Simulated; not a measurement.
# Cs4Ag2, r2SCANh: a self-consistent calculation at fixed positions

Program: an electronic-structure code (development build), plane waves with its own PAW datasets. The cell is a known structure type with other elements put in, at an estimated volume. It was generated, and needn't be a real material.

## Input

Lengths are in Å, energies in eV and positions fractional. Keys for the starting density, mixing and convergence are left out.

```yaml
crystal:
  lattice:
    - [0.0, 0.0, 6.313588]
    - [4.100483, -4.100483, 3.156794]
    - [4.100483, 4.100483, -3.156794]
  atoms:
    - { symbol: Cs, position: [0.6585, 0.5, 0.817] }
    - { symbol: Cs, position: [0.1585, 0.183, 0.5] }
    - { symbol: Cs, position: [0.3415, 0.5, 0.183] }
    - { symbol: Cs, position: [0.8415, 0.817, 0.5] }
    - { symbol: Ag, position: [0.25, 0.0, 0.0] }
    - { symbol: Ag, position: [0.75, 0.0, 0.0] }
kpoints:
  mp_grid: { grid: [2, 2, 2], shift: [0, 0, 0] }
magnetization:
  spin_polarized: false
scf:
  occupations: { method: fermi_dirac }
hamiltonian:
  pseudopotentials: { kind: paw }
  xc: r2scanh
basis:
  ecutwfc: 500
```

## Result

The hybrid ran on the mesh above. Its free energy and density were then corrected to a 4×3×3 mesh, by adding the change that an r2SCAN run showed between the two meshes.

- Free energy: -37948.6448 eV per cell, -6324.7741 eV per atom (its zero depends on the PAW datasets)
- Valence electrons: 74
- k-points at the start of the run: 4
- Spin: not polarised

Electrons near each atom are the smooth valence density's integral over a sphere (radii in Å: Cs 1.40, Ag 1.40). The spheres may overlap, only waves up to 11 Å⁻¹ are summed, and the values aren't ionic charges.

| Atom | Electrons |
|---|---|
| Cs 1 | 6.72 |
| Cs 2 | 6.72 |
| Cs 3 | 6.72 |
| Cs 4 | 6.72 |
| Ag 5 | 18.09 |
| Ag 6 | 18.09 |

Long-wave Fourier components of the smooth valence density, as its integral over the cell times exp(-iG·r), in electrons:

| h k l | d, Å | Re | Im |
|---|---|---|---|
| 0 0 1 | 5.799 | 26.6 | 0.00 |
| 0 1 0 | 5.799 | 26.6 | 0.00 |
| 0 1 1 | 4.101 | 22.7 | 0.00 |
| 0 1 -1 | 4.101 | 22.7 | 0.00 |
| 1 0 1 | 3.171 | -10.1 | 0.00 |
| 1 0 -2 | 3.171 | 10.1 | 0.00 |
| 1 1 1 | 3.171 | 10.1 | 0.00 |
| 1 1 -2 | 3.171 | -10.1 | 0.00 |
| 1 2 0 | 3.171 | -10.1 | 0.00 |
| 1 2 -1 | 3.171 | 10.1 | 0.00 |
| 1 -1 0 | 3.171 | 10.1 | 0.00 |
| 1 -1 -1 | 3.171 | -10.1 | 0.00 |
| 2 1 -1 | 3.157 | -13.2 | 0.00 |
| 0 0 2 | 2.900 | 26.4 | 0.00 |

This state isn't known to be the ground state.
